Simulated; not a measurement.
# Cd2C2O6, PBEsol: a self-consistent calculation at fixed positions

Program: an electronic-structure code (development build), plane waves with its own PAW datasets. The cell is a known structure type with other elements put in, then strained and with its atoms displaced. It was generated, and needn't be a real material.

## Input

Lengths are in Å, energies in eV and positions fractional. Keys for the starting density, mixing and convergence are left out.

```yaml
crystal:
  lattice:
    - [4.893759, -0.090363, -0.032946]
    - [-2.525136, 4.399775, 0.050073]
    - [-2.50883, 1.538948, 5.472338]
  atoms:
    - { symbol: Cd, position: [0.016584, 0.000924, 0.010354] }
    - { symbol: Cd, position: [0.505106, 0.508464, 0.513632] }
    - { symbol: C, position: [0.251477, 0.750211, 0.738103] }
    - { symbol: C, position: [0.757178, 0.261965, 0.254713] }
    - { symbol: O, position: [0.520679, 0.749715, 0.749647] }
    - { symbol: O, position: [0.254436, 0.041101, 0.740555] }
    - { symbol: O, position: [0.98421, 0.469643, 0.760673] }
    - { symbol: O, position: [0.462006, 0.233406, 0.233356] }
    - { symbol: O, position: [0.747217, 0.942973, 0.262676] }
    - { symbol: O, position: [0.029518, 0.553936, 0.234215] }
kpoints:
  mp_grid: { grid: [5, 4, 4], shift: [0.0, 0.5, 0.5] }
magnetization:
  spin_polarized: false
scf:
  occupations: { method: fermi_dirac }
  lower_state_search: "off"
hamiltonian:
  pseudopotentials: { kind: paw }
  xc: pbesol
basis:
  ecutwfc: 420
```

## Result

- Free energy: -20222.5743 eV per cell, -2022.2574 eV per atom (its zero depends on the PAW datasets)
- Energy extrapolated to zero smearing: -20222.5743 eV per cell
- Valence electrons: 84
- k-points at the start of the run: 40
- Spin: not polarised

Electrons near each atom are the smooth valence density's integral over a sphere (radii in Å: Cd 1.40, C 1.06, O 0.95). The spheres may overlap, only waves up to 11 Å⁻¹ are summed, and the values aren't ionic charges.

| Atom | Electrons |
|---|---|
| Cd 1 | 18.86 |
| Cd 2 | 18.78 |
| C 3 | 5.12 |
| C 4 | 4.67 |
| O 5 | 5.92 |
| O 6 | 5.70 |
| O 7 | 5.83 |
| O 8 | 5.86 |
| O 9 | 5.62 |
| O 10 | 5.78 |

Long-wave Fourier components of the smooth valence density, as its integral over the cell times exp(-iG·r), in electrons:

| h k l | d, Å | Re | Im |
|---|---|---|---|
| 0 0 1 | 5.444 | 0.42 | 0.42 |
| 1 -1 -1 | 4.207 | 0.98 | -2.28 |
| 0 1 0 | 4.190 | 0.32 | 2.03 |
| 1 0 0 | 4.063 | -0.14 | -2.11 |
| 0 1 1 | 3.865 | 19.9 | -4.23 |
| 1 -1 0 | 3.797 | 19.8 | -1.67 |
| 1 0 -1 | 3.740 | 19.0 | 0.26 |
| 1 -1 -2 | 3.000 | 37.8 | 2.92 |
| 0 1 -1 | 2.955 | 33.0 | 1.07 |
| 1 0 1 | 2.922 | 36.0 | -4.11 |
| 0 0 2 | 2.722 | -3.24 | -4.92 |
| 0 1 2 | 2.631 | -0.44 | 0.30 |
| 1 -1 1 | 2.584 | -2.08 | -2.20 |
| 1 0 -2 | 2.583 | 2.02 | -1.21 |

This state isn't known to be the ground state.
